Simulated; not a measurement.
# I2Cl4Rb2Pd, PBE: a self-consistent calculation at fixed positions

Program: an electronic-structure code (development build), plane waves with its own PAW datasets. The cell is a known structure type with other elements put in, then strained and with its atoms displaced. It was generated, and needn't be a real material.

## Input

Lengths are in Å, energies in eV and positions fractional. Keys for the starting density, mixing and convergence are left out.

```yaml
crystal:
  lattice:
    - [-4.086112, 4.065839, 4.460004]
    - [4.132346, -4.094259, 4.527645]
    - [4.095985, 4.104131, -4.485754]
  atoms:
    - { symbol: I, position: [0.344061, 0.34645, 0.997594] }
    - { symbol: I, position: [0.648559, 0.642322, 0.99541] }
    - { symbol: Cl, position: [0.198223, 0.216249, 0.400855] }
    - { symbol: Cl, position: [0.191625, 0.79427, 0.998572] }
    - { symbol: Cl, position: [0.810751, 0.807294, 0.604262] }
    - { symbol: Cl, position: [0.801083, 0.203556, 0.008584] }
    - { symbol: Rb, position: [0.750037, 0.239874, 0.484054] }
    - { symbol: Rb, position: [0.254021, 0.750858, 0.500932] }
    - { symbol: Pd, position: [0.99457, 0.007808, 0.001455] }
kpoints:
  mp_grid: { grid: [3, 3, 3], shift: [0.5, 0.0, 0.5] }
magnetization:
  spin_polarized: false
scf:
  occupations: { method: fermi_dirac }
  lower_state_search: "off"
hamiltonian:
  pseudopotentials: { kind: paw }
  xc: pbe
basis:
  ecutwfc: 420
```

## Result

- Free energy: -32860.7873 eV per cell, -3651.1986 eV per atom (its zero depends on the PAW datasets)
- Energy extrapolated to zero smearing: -32860.7869 eV per cell
- Valence electrons: 98
- k-points at the start of the run: 14
- Spin: not polarised

Electrons near each atom are the smooth valence density's integral over a sphere (radii in Å: I 1.40, Cl 1.28, Rb 1.40, Pd 1.40). The spheres may overlap, only waves up to 11 Å⁻¹ are summed, and the values aren't ionic charges.

| Atom | Electrons |
|---|---|
| I 1 | 15.05 |
| I 2 | 15.05 |
| Cl 3 | 6.22 |
| Cl 4 | 6.19 |
| Cl 5 | 6.22 |
| Cl 6 | 6.25 |
| Rb 7 | 7.42 |
| Rb 8 | 7.42 |
| Pd 9 | 17.39 |

Long-wave Fourier components of the smooth valence density, as its integral over the cell times exp(-iG·r), in electrons:

| h k l | d, Å | Re | Im |
|---|---|---|---|
| 0 1 0 | 6.100 | 5.57 | -1.60 |
| 0 1 -1 | 6.064 | 6.62 | -0.98 |
| 1 0 -1 | 6.038 | 5.61 | 0.81 |
| 1 0 0 | 6.026 | 6.99 | 0.11 |
| 0 0 1 | 5.804 | 33.2 | -0.28 |
| 1 -1 0 | 5.790 | 33.0 | 1.92 |
| 1 1 -1 | 4.494 | 14.7 | -0.37 |
| 1 -1 -1 | 4.114 | 33.7 | -1.41 |
| 1 -1 1 | 4.085 | 34.8 | 1.15 |
| 0 2 -1 | 3.570 | 17.7 | -2.76 |
| 1 1 0 | 3.558 | 17.5 | 0.50 |
| 1 1 -2 | 3.549 | 17.1 | 0.27 |
| 2 0 -1 | 3.530 | 16.6 | -0.72 |
| 1 -2 0 | 3.413 | -6.61 | 2.52 |

This state isn't known to be the ground state.
